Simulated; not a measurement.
# K4, PBE: a self-consistent calculation at fixed positions

Program: an electronic-structure code (development build), plane waves with its own PAW datasets. The cell is a known structure type with other elements put in, at an estimated volume. It was generated, and needn't be a real material.

## Input

Lengths are in Å, energies in eV and positions fractional. Keys for the starting density, mixing and convergence are left out.

```yaml
crystal:
  lattice:
    - [5.654983, 0.0, 0.0]
    - [0.0, 5.654983, 0.0]
    - [0.0, 0.0, 3.912412]
  atoms:
    - { symbol: K, position: [0.0, 0.0, 0.0] }
    - { symbol: K, position: [0.5, 0.5, 0.0] }
    - { symbol: K, position: [0.0, 0.5, 0.625] }
    - { symbol: K, position: [0.5, 0.0, 0.375] }
kpoints:
  mp_grid: { grid: [3, 3, 5], shift: [0.0, 0.0, 0.0] }
magnetization:
  spin_polarized: false
scf:
  occupations: { method: tetrahedron }
  lower_state_search: "off"
hamiltonian:
  pseudopotentials: { kind: paw }
  xc: pbe
basis:
  ecutwfc: 420
```

## Result

- Free energy: -6146.9709 eV per cell, -1536.7427 eV per atom (its zero depends on the PAW datasets)
- Valence electrons: 36
- k-points at the start of the run: 9
- Spin: not polarised

Electrons near each atom are the smooth valence density's integral over a sphere (radii in Å: K 1.40). The spheres may overlap, only waves up to 11 Å⁻¹ are summed, and the values aren't ionic charges.

| Atom | Electrons |
|---|---|
| K 1 | 7.94 |
| K 2 | 7.94 |
| K 3 | 7.94 |
| K 4 | 7.94 |

Long-wave Fourier components of the smooth valence density, as its integral over the cell times exp(-iG·r), in electrons:

| h k l | d, Å | Re | Im |
|---|---|---|---|
| 1 1 0 | 3.999 | -0.02 | 0.00 |
| 1 -1 0 | 3.999 | -0.02 | 0.00 |
| 0 0 1 | 3.912 | 3.46 | 0.00 |
| 0 1 1 | 3.217 | 0.00 | -7.43 |
| 0 1 -1 | 3.217 | 0.00 | 7.43 |
| 1 0 1 | 3.217 | 0.00 | 7.43 |
| 1 0 -1 | 3.217 | 0.00 | -7.43 |
| 0 2 0 | 2.828 | 18.9 | 0.00 |
| 2 0 0 | 2.828 | 18.9 | 0.00 |
| 1 1 1 | 2.796 | 15.9 | 0.00 |
| 1 1 -1 | 2.796 | 15.9 | 0.00 |
| 1 -1 1 | 2.796 | 15.9 | 0.00 |
| 1 -1 -1 | 2.796 | 15.9 | 0.00 |
| 0 2 1 | 2.292 | 2.23 | 0.00 |

This state isn't known to be the ground state.
